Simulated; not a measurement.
# Ir6Ce4Yb, PBEsol: a self-consistent calculation at fixed positions

Program: an electronic-structure code (development build), plane waves with its own PAW datasets. The cell is a known structure type with other elements put in, at an estimated volume. It was generated, and needn't be a real material.

## Input

Lengths are in Å, energies in eV and positions fractional. Keys for the starting density, mixing and convergence are left out.

```yaml
crystal:
  lattice:
    - [7.829575, 0.0, 0.0]
    - [-3.914787, 6.780612, 0.0]
    - [0.0, 0.0, 4.078854]
  atoms:
    - { symbol: Ir, position: [0.1996, 0.8004, 0.5] }
    - { symbol: Ir, position: [0.6008, 0.8004, 0.5] }
    - { symbol: Ir, position: [0.1996, 0.3992, 0.5] }
    - { symbol: Ce, position: [0.8119, 0.1881, 0.5] }
    - { symbol: Ce, position: [0.3762, 0.1881, 0.5] }
    - { symbol: Ce, position: [0.8119, 0.6238, 0.5] }
    - { symbol: Ce, position: [0.3333, 0.6667, 0.0] }
    - { symbol: Yb, position: [0.0, 0.0, 0.0] }
    - { symbol: Ir, position: [0.5345, 0.4655, 0.0] }
    - { symbol: Ir, position: [0.931, 0.4655, 0.0] }
    - { symbol: Ir, position: [0.5345, 0.069, 0.0] }
kpoints:
  mp_grid: { grid: [3, 3, 5], shift: [0.0, 0.0, 0.0] }
magnetization:
  spin_polarized: false
scf:
  occupations: { method: methfessel_paxton, width: 0.1607 }
  lower_state_search: "off"
hamiltonian:
  pseudopotentials: { kind: paw }
  xc: pbesol
basis:
  ecutwfc: 420
```

## Result

- Free energy: -110410.5522 eV per cell, -10037.3229 eV per atom (its zero depends on the PAW datasets)
- Energy extrapolated to zero smearing: -110410.5491 eV per cell
- Valence electrons: 174
- k-points at the start of the run: 12
- Spin: not polarised

Electrons near each atom are the smooth valence density's integral over a sphere (radii in Å: Ir 1.40, Ce 1.40, Yb 1.40). The spheres may overlap, only waves up to 11 Å⁻¹ are summed, and the values aren't ionic charges.

| Atom | Electrons |
|---|---|
| Ir 1 | 16.14 |
| Ir 2 | 16.14 |
| Ir 3 | 16.14 |
| Ce 4 | 9.86 |
| Ce 5 | 9.86 |
| Ce 6 | 9.86 |
| Ce 7 | 9.99 |
| Yb 8 | 22.08 |
| Ir 9 | 16.08 |
| Ir 10 | 16.08 |
| Ir 11 | 16.08 |

Long-wave Fourier components of the smooth valence density, as its integral over the cell times exp(-iG·r), in electrons:

| h k l | d, Å | Re | Im |
|---|---|---|---|
| 0 1 0 | 6.781 | -1.30 | 4.22 |
| 1 0 0 | 6.781 | -1.30 | -4.22 |
| 1 -1 0 | 6.781 | -1.31 | 4.22 |
| 0 0 1 | 4.079 | 5.16 | 0.00 |
| 1 1 0 | 3.915 | 4.72 | 0.00 |
| 1 -2 0 | 3.915 | 4.72 | 0.00 |
| 2 -1 0 | 3.915 | 4.72 | 0.00 |
| 0 1 1 | 3.495 | 4.69 | -12.9 |
| 0 1 -1 | 3.495 | 4.69 | -12.9 |
| 1 0 1 | 3.495 | 4.69 | 12.9 |
| 1 0 -1 | 3.495 | 4.69 | 12.9 |
| 1 -1 1 | 3.495 | 4.68 | -12.9 |
| 1 -1 -1 | 3.495 | 4.68 | -12.9 |
| 0 2 0 | 3.390 | 19.6 | 6.57 |

This state isn't known to be the ground state.
